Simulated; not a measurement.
# LiRuTbSi2, PBE: a self-consistent calculation at fixed positions

Program: an electronic-structure code (development build), plane waves with its own PAW datasets. The cell is a crystal's, with a point defect. It was generated, and needn't be a real material.

## Input

Lengths are in Å, energies in eV and positions fractional. Keys for the starting density, mixing and convergence are left out.

```yaml
crystal:
  lattice:
    - [0.070547, 4.040648, 0.078854]
    - [4.091216, 0.070547, 0.001907]
    - [2.078682, 1.96467, -4.676663]
  atoms:
    - { symbol: Li, position: [0.779396, 0.201741, 0.524933] }
    - { symbol: Ru, position: [0.237577, 0.749466, 0.494563] }
    - { symbol: Tb, position: [0.039657, 0.002147, 0.982137] }
    - { symbol: Si, position: [0.392249, 0.423305, 0.191492] }
    - { symbol: Si, position: [0.632566, 0.674888, 0.690579] }
kpoints:
  mp_grid: { grid: [5, 5, 4], shift: [0.0, 0.5, 0.5] }
magnetization:
  spin_polarized: false
scf:
  occupations: { method: fermi_dirac }
  lower_state_search: "off"
hamiltonian:
  pseudopotentials: { kind: paw }
  xc: pbe
basis:
  ecutwfc: 420
```

## Result

- Free energy: -17295.2769 eV per cell, -3459.0554 eV per atom (its zero depends on the PAW datasets)
- Energy extrapolated to zero smearing: -17294.8794 eV per cell
- Valence electrons: 46
- k-points at the start of the run: 50
- Spin: not polarised

Electrons near each atom are the smooth valence density's integral over a sphere (radii in Å: Li 1.40, Ru 1.40, Tb 1.40, Si 1.40). The spheres may overlap, only waves up to 11 Å⁻¹ are summed, and the values aren't ionic charges.

| Atom | Electrons |
|---|---|
| Li 1 | 3.60 |
| Ru 2 | 15.58 |
| Tb 3 | 16.95 |
| Si 4 | 3.57 |
| Si 5 | 4.15 |

Long-wave Fourier components of the smooth valence density, as its integral over the cell times exp(-iG·r), in electrons:

| h k l | d, Å | Re | Im |
|---|---|---|---|
| 0 0 1 | 4.714 | -0.30 | 1.64 |
| 1 0 0 | 3.764 | 11.8 | -12.5 |
| 0 1 1 | 3.752 | 11.0 | -8.19 |
| 0 1 0 | 3.752 | 11.7 | 10.1 |
| 1 0 1 | 3.660 | 8.95 | 6.70 |
| 1 1 1 | 2.924 | 2.00 | -2.77 |
| 1 -1 0 | 2.824 | 1.74 | -1.95 |
| 1 0 -1 | 2.528 | 9.69 | 2.40 |
| 1 1 0 | 2.517 | 19.3 | -1.78 |
| 0 1 2 | 2.492 | 9.83 | 8.49 |
| 0 1 -1 | 2.492 | 9.45 | -8.06 |
| 1 1 2 | 2.454 | 19.1 | 0.49 |
| 1 -1 -1 | 2.452 | 18.5 | -3.60 |
| 1 0 2 | 2.434 | 12.1 | -5.89 |

This state isn't known to be the ground state.
